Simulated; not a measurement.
# B2O6Sr2Na2Cu4CdCl, PBE: a self-consistent calculation at fixed positions

Program: an electronic-structure code (development build), plane waves with its own PAW datasets. The cell is a stack of two films. It was generated, and needn't be a real material.

## Input

Lengths are in Å, energies in eV and positions fractional. Keys for the starting density, mixing and convergence are left out.

```yaml
crystal:
  lattice:
    - [5.208434, 0.02167, 0.034337]
    - [2.608077, 4.587249, -0.035278]
    - [0.070431, -0.123751, 10.768817]
  atoms:
    - { symbol: B, position: [0.72234, 0.381572, 0.22326] }
    - { symbol: B, position: [0.085843, 0.78618, 0.492016] }
    - { symbol: O, position: [0.578846, 0.242275, 0.15196] }
    - { symbol: O, position: [0.227319, 0.911116, 0.539069] }
    - { symbol: Sr, position: [0.047317, 0.708896, 0.201866] }
    - { symbol: Sr, position: [0.784561, 0.435518, 0.490067] }
    - { symbol: O, position: [0.584981, 0.628962, 0.232376] }
    - { symbol: O, position: [0.83454, 0.899637, 0.474025] }
    - { symbol: O, position: [0.259643, 0.506419, 0.463087] }
    - { symbol: O, position: [0.013807, 0.279676, 0.218958] }
    - { symbol: Na, position: [0.418185, 0.094708, 0.340227] }
    - { symbol: Na, position: [0.332352, 0.047191, 0.064729] }
    - { symbol: Cu, position: [0.279332, 0.812461, 0.672597] }
    - { symbol: Cu, position: [0.802771, 0.813578, 0.657251] }
    - { symbol: Cu, position: [0.434625, 0.007058, 0.843495] }
    - { symbol: Cu, position: [0.292802, 0.32771, 0.668733] }
    - { symbol: Cd, position: [0.10576, 0.659436, 0.893202] }
    - { symbol: Cl, position: [0.777291, 0.335341, 0.807298] }
kpoints:
  mp_grid: { grid: [4, 4, 2], shift: [0.0, 0.5, 0.0] }
magnetization:
  spin_polarized: false
scf:
  occupations: { method: fermi_dirac }
  lower_state_search: "off"
hamiltonian:
  pseudopotentials: { kind: paw }
  xc: pbe
basis:
  ecutwfc: 420
```

## Result

- Free energy: -49614.9057 eV per cell, -2756.3836 eV per atom (its zero depends on the PAW datasets)
- Energy extrapolated to zero smearing: -49614.8438 eV per cell
- Valence electrons: 183
- k-points at the start of the run: 16
- Spin: not polarised

Electrons near each atom are the smooth valence density's integral over a sphere (radii in Å: B 1.15, O 0.95, Sr 1.40, Na 1.40, Cu 1.40, Cd 1.40, Cl 1.28). The spheres may overlap, only waves up to 11 Å⁻¹ are summed, and the values aren't ionic charges.

| Atom | Electrons |
|---|---|
| B 1 | 6.51 |
| B 2 | 7.32 |
| O 3 | 5.74 |
| O 4 | 6.28 |
| Sr 5 | 8.10 |
| Sr 6 | 8.12 |
| O 7 | 6.13 |
| O 8 | 6.13 |
| O 9 | 5.92 |
| O 10 | 5.94 |
| Na 11 | 8.48 |
| Na 12 | 8.51 |
| Cu 13 | 20.13 |
| Cu 14 | 18.65 |
| Cu 15 | 18.36 |
| Cu 16 | 18.41 |
| Cd 17 | 18.67 |
| Cl 18 | 6.16 |

Long-wave Fourier components of the smooth valence density, as its integral over the cell times exp(-iG·r), in electrons:

| h k l | d, Å | Re | Im |
|---|---|---|---|
| 0 0 1 | 10.766 | -17.6 | 41.3 |
| 0 0 2 | 5.383 | -26.6 | -17.7 |
| 0 1 0 | 4.575 | 13.8 | 22.0 |
| 1 1 0 | 4.537 | -23.9 | 17.5 |
| 1 0 0 | 4.516 | -5.69 | -34.5 |
| 0 1 -1 | 4.246 | 25.8 | -17.9 |
| 1 0 1 | 4.199 | 18.0 | -6.56 |
| 1 1 1 | 4.181 | -18.0 | -13.7 |
| 1 1 -1 | 4.180 | 8.21 | 8.15 |
| 0 1 1 | 4.176 | -19.8 | 4.48 |
| 1 0 -1 | 4.131 | -25.5 | -3.49 |
| 0 0 3 | 3.589 | -3.04 | 16.1 |
| 0 1 -2 | 3.526 | -4.77 | 3.56 |
| 1 0 2 | 3.499 | 10.6 | -0.20 |

This state isn't known to be the ground state.
